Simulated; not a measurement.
# Sc4Si8Ir4, a composed functional: a self-consistent calculation at fixed positions

Program: an electronic-structure code (development build), plane waves with its own PAW datasets. The cell is a known structure type with other elements put in, then strained and with its atoms displaced. It was generated, and needn't be a real material.

## Input

Lengths are in Å, energies in eV and positions fractional. Keys for the starting density, mixing and convergence are left out.

```yaml
crystal:
  lattice:
    - [6.414412, 0.021787, 0.038431]
    - [0.013937, 4.096818, -0.004233]
    - [0.058129, -0.01001, 9.753912]
  atoms:
    - { symbol: Sc, position: [0.233246, 0.282501, 0.319669] }
    - { symbol: Sc, position: [0.257066, 0.767173, 0.817521] }
    - { symbol: Sc, position: [0.765307, 0.240172, 0.205773] }
    - { symbol: Sc, position: [0.733292, 0.765111, 0.678979] }
    - { symbol: Si, position: [0.233909, 0.26229, 0.012657] }
    - { symbol: Si, position: [0.271595, 0.785379, 0.489636] }
    - { symbol: Si, position: [0.731588, 0.191429, 0.460298] }
    - { symbol: Si, position: [0.731363, 0.698178, 0.947549] }
    - { symbol: Ir, position: [0.605861, 0.296857, 0.890073] }
    - { symbol: Ir, position: [0.940197, 0.712439, 0.428158] }
    - { symbol: Ir, position: [0.072418, 0.343178, 0.609896] }
    - { symbol: Ir, position: [0.421955, 0.797731, 0.090592] }
    - { symbol: Si, position: [0.958979, 0.22132, 0.860028] }
    - { symbol: Si, position: [0.528362, 0.794682, 0.332775] }
    - { symbol: Si, position: [0.390396, 0.257134, 0.639629] }
    - { symbol: Si, position: [0.086021, 0.692754, 0.144174] }
kpoints:
  mp_grid: { grid: [3, 5, 2], shift: [0.0, 0.0, 0.0] }
magnetization:
  spin_polarized: false
scf:
  occupations: { method: fermi_dirac }
  lower_state_search: "off"
hamiltonian:
  pseudopotentials: { kind: paw }
  xc: { exchange: slater, correlation: pbe }
basis:
  ecutwfc: 420
```

## Result

- Free energy: -59328.4695 eV per cell, -3708.0293 eV per atom (its zero depends on the PAW datasets)
- Energy extrapolated to zero smearing: -59328.3890 eV per cell
- Valence electrons: 144
- k-points at the start of the run: 16
- Spin: not polarised

Electrons near each atom are the smooth valence density's integral over a sphere (radii in Å: Sc 1.40, Si 1.40, Ir 1.40). The spheres may overlap, only waves up to 11 Å⁻¹ are summed, and the values aren't ionic charges.

| Atom | Electrons |
|---|---|
| Sc 1 | 9.81 |
| Sc 2 | 9.69 |
| Sc 3 | 9.61 |
| Sc 4 | 9.66 |
| Si 5 | 3.77 |
| Si 6 | 4.01 |
| Si 7 | 3.67 |
| Si 8 | 4.72 |
| Ir 9 | 16.53 |
| Ir 10 | 16.34 |
| Ir 11 | 16.40 |
| Ir 12 | 16.29 |
| Si 13 | 3.74 |
| Si 14 | 3.66 |
| Si 15 | 3.93 |
| Si 16 | 3.65 |

Long-wave Fourier components of the smooth valence density, as its integral over the cell times exp(-iG·r), in electrons:

| h k l | d, Å | Re | Im |
|---|---|---|---|
| 0 0 1 | 9.753 | -2.36 | 3.62 |
| 1 0 0 | 6.414 | 2.33 | -1.11 |
| 1 0 1 | 5.389 | -37.5 | 0.33 |
| 1 0 -1 | 5.330 | -31.7 | 0.32 |
| 0 0 2 | 4.877 | 1.63 | 2.50 |
| 0 1 0 | 4.097 | -8.94 | 1.63 |
| 1 0 2 | 3.905 | -2.49 | -2.08 |
| 1 0 -2 | 3.860 | 7.18 | 0.29 |
| 0 1 -1 | 3.780 | 4.58 | 3.81 |
| 0 1 1 | 3.774 | 8.64 | -6.15 |
| 1 1 0 | 3.463 | -5.66 | -2.28 |
| 1 -1 0 | 3.442 | -12.8 | 2.67 |
| 1 1 1 | 3.268 | 27.7 | -9.07 |
| 1 1 -1 | 3.259 | 28.6 | -9.93 |

This state isn't known to be the ground state.
